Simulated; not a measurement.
# S6P2Tl2, a composed functional: a self-consistent calculation at fixed positions

Program: an electronic-structure code (development build), plane waves with its own PAW datasets. The cell is strained, with displaced atoms. It was generated, and needn't be a real material. It carries a charge of -1 e.

## Input

Lengths are in Å, energies in eV and positions fractional. Keys for the starting density, mixing and convergence are left out.

```yaml
crystal:
  lattice:
    - [-0.053277, 6.801204, 0.008692]
    - [3.98541, -3.425574, 4.586173]
    - [3.905956, 3.364257, -4.563151]
  atoms:
    - { symbol: S, position: [0.501935, 0.308932, 0.301466] }
    - { symbol: S, position: [0.489013, 0.707183, 0.712579] }
    - { symbol: P, position: [0.314931, 0.346337, 0.672629] }
    - { symbol: P, position: [0.659965, 0.64999, 0.335389] }
    - { symbol: Tl, position: [0.010184, 0.736268, 0.747037] }
    - { symbol: Tl, position: [0.993631, 0.259817, 0.272648] }
    - { symbol: S, position: [0.474748, 0.211328, 0.763514] }
    - { symbol: S, position: [0.97874, 0.220815, 0.768485] }
    - { symbol: S, position: [0.528114, 0.7703, 0.220906] }
    - { symbol: S, position: [0.018417, 0.774252, 0.21964] }
kpoints:
  mp_grid: { grid: [4, 3, 3], shift: [0.0, 0.0, 0.0] }
magnetization:
  spin_polarized: false
scf:
  occupations: { method: fermi_dirac }
  lower_state_search: "off"
hamiltonian:
  pseudopotentials: { kind: paw }
  xc:
    exchange: { pbe: { weight: 1.0, kappa: 0.989, mu: 0.2638 } }
    correlation: lda
total_charge: -1
basis:
  ecutwfc: 420
```

## Result

- Free energy: -30371.5339 eV per cell, -3037.1534 eV per atom (its zero depends on the PAW datasets)
- Energy extrapolated to zero smearing: -30371.4828 eV per cell
- Valence electrons: 73
- k-points at the start of the run: 19
- Spin: not polarised

Electrons near each atom are the smooth valence density's integral over a sphere (radii in Å: S 1.32, P 1.39, Tl 1.40). The spheres may overlap, only waves up to 11 Å⁻¹ are summed, and the values aren't ionic charges.

| Atom | Electrons |
|---|---|
| S 1 | 5.63 |
| S 2 | 5.51 |
| P 3 | 5.61 |
| P 4 | 5.68 |
| Tl 5 | 11.19 |
| Tl 6 | 11.18 |
| S 7 | 5.40 |
| S 8 | 5.73 |
| S 9 | 5.53 |
| S 10 | 5.58 |

Long-wave Fourier components of the smooth valence density, as the integral over the cell of the density times exp(-iG·r), in electrons:

| h k l | d, Å | Re | Im |
|---|---|---|---|
| 0 1 0 | 5.995 | -5.56 | 0.25 |
| 0 0 1 | 5.961 | -5.24 | 0.45 |
| 1 0 0 | 5.467 | 8.04 | -0.62 |
| 1 -1 1 | 5.453 | 7.26 | -2.75 |
| 1 -1 0 | 5.192 | 7.02 | 0.67 |
| 1 0 1 | 5.112 | 9.65 | 0.35 |
| 0 1 -1 | 4.579 | 8.56 | 1.36 |
| 0 1 1 | 3.945 | -3.15 | 2.56 |
| 1 -2 1 | 3.437 | -1.29 | 0.11 |
| 1 0 -1 | 3.431 | -3.11 | -0.16 |
| 1 1 0 | 3.421 | -0.40 | -0.28 |
| 1 -1 2 | 3.401 | -0.94 | -0.10 |
| 2 -1 1 | 3.400 | 12.7 | -0.65 |
| 1 -2 0 | 3.221 | -12.2 | 0.42 |

This state isn't known to be the ground state.
